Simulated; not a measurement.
# Ge2LaRh2, r2SCAN: a self-consistent calculation at fixed positions

Program: an electronic-structure code (development build), plane waves with its own PAW datasets. The cell is a known structure type with other elements put in, then strained and with its atoms displaced. It was generated, and needn't be a real material.

## Input

Lengths are in Å, energies in eV and positions fractional. Keys for the starting density, mixing and convergence are left out.

```yaml
crystal:
  lattice:
    - [-0.012996, 4.235767, -0.024383]
    - [4.199964, -0.012996, -0.021557]
    - [2.120619, 2.142077, -5.373804]
  atoms:
    - { symbol: Ge, position: [0.373021, 0.365313, 0.232482] }
    - { symbol: Ge, position: [0.653482, 0.564604, 0.733786] }
    - { symbol: La, position: [0.99514, 0.000206, 0.004642] }
    - { symbol: Rh, position: [0.707663, 0.281457, 0.481496] }
    - { symbol: Rh, position: [0.229937, 0.724749, 0.528513] }
kpoints:
  mp_grid: { grid: [5, 5, 4], shift: [0.5, 0.0, 0.0] }
magnetization:
  spin_polarized: false
scf:
  occupations: { method: fermi_dirac }
  lower_state_search: "off"
hamiltonian:
  pseudopotentials: { kind: paw }
  xc: r2scan
basis:
  ecutwfc: 500
```

## Result

- Free energy: -27704.8861 eV per cell, -5540.9772 eV per atom (its zero depends on the PAW datasets)
- Energy extrapolated to zero smearing: -27704.8397 eV per cell
- Valence electrons: 73
- k-points at the start of the run: 51
- Spin: not polarised

Electrons near each atom are the smooth valence density's integral over a sphere (radii in Å: Ge 1.40, La 1.40, Rh 1.40). The spheres may overlap, only waves up to 11 Å⁻¹ are summed, and the values aren't ionic charges.

| Atom | Electrons |
|---|---|
| Ge 1 | 13.22 |
| Ge 2 | 13.55 |
| La 3 | 8.20 |
| Rh 4 | 16.47 |
| Rh 5 | 16.43 |

Long-wave Fourier components of the smooth valence density, as its integral over the cell times exp(-iG·r), in electrons:

| h k l | d, Å | Re | Im |
|---|---|---|---|
| 0 0 1 | 5.350 | -21.1 | 0.70 |
| 1 0 1 | 3.954 | -5.76 | 0.54 |
| 0 1 1 | 3.923 | -5.75 | -4.39 |
| 1 0 0 | 3.923 | -9.96 | 0.97 |
| 0 1 0 | 3.896 | -16.3 | -3.84 |
| 1 -1 0 | 2.992 | 1.45 | -9.98 |
| 1 1 1 | 2.973 | 1.42 | 1.55 |
| 1 0 2 | 2.744 | 7.76 | 0.46 |
| 0 1 2 | 2.732 | 19.0 | 5.76 |
| 1 0 -1 | 2.713 | 15.5 | -2.81 |
| 0 1 -1 | 2.705 | 20.0 | 1.35 |
| 0 0 2 | 2.675 | 3.72 | -5.20 |
| 1 1 2 | 2.616 | 20.5 | 1.68 |
| 1 -1 1 | 2.612 | 24.5 | 2.32 |

This state isn't known to be the ground state.
